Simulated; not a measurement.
# H4K2N2Ni, r2SCAN: a self-consistent calculation at fixed positions

Program: an electronic-structure code (development build), plane waves with its own PAW datasets. The cell is a crystal's, with a point defect. It was generated, and needn't be a real material.

## Input

Lengths are in Å, energies in eV and positions fractional. Keys for the starting density, mixing and convergence are left out.

```yaml
crystal:
  lattice:
    - [4.66518, -0.009352, -0.039293]
    - [-0.007961, 4.020662, 0.021599]
    - [-0.692774, 0.035536, 6.416014]
  atoms:
    - { symbol: H, position: [0.281947, 0.052927, 0.883885] }
    - { symbol: H, position: [0.71895, 0.529196, 0.120367] }
    - { symbol: H, position: [0.713621, 0.964007, 0.121428] }
    - { symbol: H, position: [0.288079, 0.459307, 0.882327] }
    - { symbol: K, position: [0.229742, 0.25906, 0.298325] }
    - { symbol: K, position: [0.771239, 0.739668, 0.708315] }
    - { symbol: "N", position: [0.285638, 0.250597, 0.778015] }
    - { symbol: "N", position: [0.721682, 0.759385, 0.223827] }
    - { symbol: Ni, position: [0.728544, 0.241044, 0.978618] }
kpoints:
  mp_grid: { grid: [4, 5, 3], shift: [0.0, 0.0, 0.5] }
magnetization:
  spin_polarized: false
scf:
  occupations: { method: fermi_dirac }
  lower_state_search: "off"
hamiltonian:
  pseudopotentials: { kind: paw }
  xc: r2scan
basis:
  ecutwfc: 500
```

## Result

- Free energy: -9761.8573 eV per cell, -1084.6508 eV per atom (its zero depends on the PAW datasets)
- Energy extrapolated to zero smearing: -9761.8333 eV per cell
- Valence electrons: 50
- k-points at the start of the run: 31
- Spin: not polarised

Electrons near each atom are the smooth valence density's integral over a sphere (radii in Å: H 0.66, K 1.40, N 1.02, Ni 1.38). The spheres may overlap, only waves up to 11 Å⁻¹ are summed, and the values aren't ionic charges.

| Atom | Electrons |
|---|---|
| H 1 | 0.93 |
| H 2 | 0.90 |
| H 3 | 1.05 |
| H 4 | 0.87 |
| K 5 | 7.84 |
| K 6 | 7.92 |
| N 7 | 5.09 |
| N 8 | 4.98 |
| Ni 9 | 17.87 |

Long-wave Fourier components of the smooth valence density, as its integral over the cell times exp(-iG·r), in electrons:

| h k l | d, Å | Re | Im |
|---|---|---|---|
| 0 0 1 | 6.410 | 16.6 | 2.21 |
| 1 0 0 | 4.634 | -2.79 | 16.0 |
| 0 1 0 | 4.021 | 0.30 | -15.5 |
| 1 0 -1 | 3.980 | 0.70 | 15.7 |
| 1 0 1 | 3.565 | -6.75 | 14.4 |
| 0 1 1 | 3.422 | 0.38 | -14.5 |
| 0 1 -1 | 3.390 | 1.58 | -14.1 |
| 0 0 2 | 3.205 | -2.21 | 4.13 |
| 1 -1 0 | 3.041 | 3.77 | -1.15 |
| 1 1 0 | 3.033 | -4.18 | 3.02 |
| 1 -1 -1 | 2.841 | -17.9 | 0.50 |
| 1 1 -1 | 2.816 | 16.4 | 0.90 |
| 1 0 -2 | 2.791 | -7.26 | 12.9 |
| 1 1 1 | 2.672 | 11.8 | 4.14 |

This state isn't known to be the ground state.
